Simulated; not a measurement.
# Zn2F4, PBE: a self-consistent calculation at fixed positions

Program: an electronic-structure code (development build), plane waves with its own PAW datasets. The cell is strained, with displaced atoms. It was generated, and needn't be a real material.

## Input

Lengths are in Å, energies in eV and positions fractional. Keys for the starting density, mixing and convergence are left out.

```yaml
crystal:
  lattice:
    - [4.73715, 0.188171, 0.019847]
    - [0.188171, 4.942324, 0.106444]
    - [0.013222, 0.070915, 3.173501]
  atoms:
    - { symbol: Zn, position: [0.013737, 0.980097, 0.006699] }
    - { symbol: Zn, position: [0.507868, 0.50703, 0.569384] }
    - { symbol: F, position: [0.315883, 0.31274, 0.003703] }
    - { symbol: F, position: [0.204348, 0.796497, 0.48255] }
    - { symbol: F, position: [0.655327, 0.662624, 0.042591] }
    - { symbol: F, position: [0.813038, 0.180244, 0.501066] }
kpoints:
  mp_grid: { grid: [4, 4, 6], shift: [0.0, 0.5, 0.0] }
magnetization:
  spin_polarized: false
scf:
  occupations: { method: fermi_dirac }
  lower_state_search: "off"
hamiltonian:
  pseudopotentials: { kind: paw }
  xc: pbe
basis:
  ecutwfc: 420
```

## Result

- Free energy: -9873.5917 eV per cell, -1645.5986 eV per atom (its zero depends on the PAW datasets)
- Energy extrapolated to zero smearing: -9873.5917 eV per cell
- Valence electrons: 52
- k-points at the start of the run: 48
- Spin: not polarised

Electrons near each atom are the smooth valence density's integral over a sphere (radii in Å: Zn 1.40, F 0.96). The spheres may overlap, only waves up to 11 Å⁻¹ are summed, and the values aren't ionic charges.

| Atom | Electrons |
|---|---|
| Zn 1 | 11.29 |
| Zn 2 | 11.92 |
| F 3 | 6.71 |
| F 4 | 6.75 |
| F 5 | 6.75 |
| F 6 | 6.72 |

Long-wave Fourier components of the smooth valence density, as its integral over the cell times exp(-iG·r), in electrons:

| h k l | d, Å | Re | Im |
|---|---|---|---|
| 0 1 0 | 4.927 | -1.37 | 1.51 |
| 1 0 0 | 4.726 | -1.97 | -1.18 |
| 1 1 0 | 3.551 | 23.2 | -1.37 |
| 1 -1 0 | 3.286 | 20.1 | -0.60 |
| 0 0 1 | 3.171 | 0.63 | 1.06 |
| 0 1 1 | 2.721 | 8.31 | -3.17 |
| 1 0 1 | 2.640 | 6.92 | -4.43 |
| 1 0 -1 | 2.626 | 6.40 | 1.51 |
| 0 1 -1 | 2.615 | 5.16 | 2.93 |
| 0 2 0 | 2.464 | 2.08 | -0.73 |
| 1 1 1 | 2.408 | -14.7 | 2.93 |
| 2 0 0 | 2.363 | 2.46 | -2.11 |
| 1 1 -1 | 2.325 | -12.8 | -2.85 |
| 1 -1 -1 | 2.311 | 16.7 | -4.12 |

This state isn't known to be the ground state.
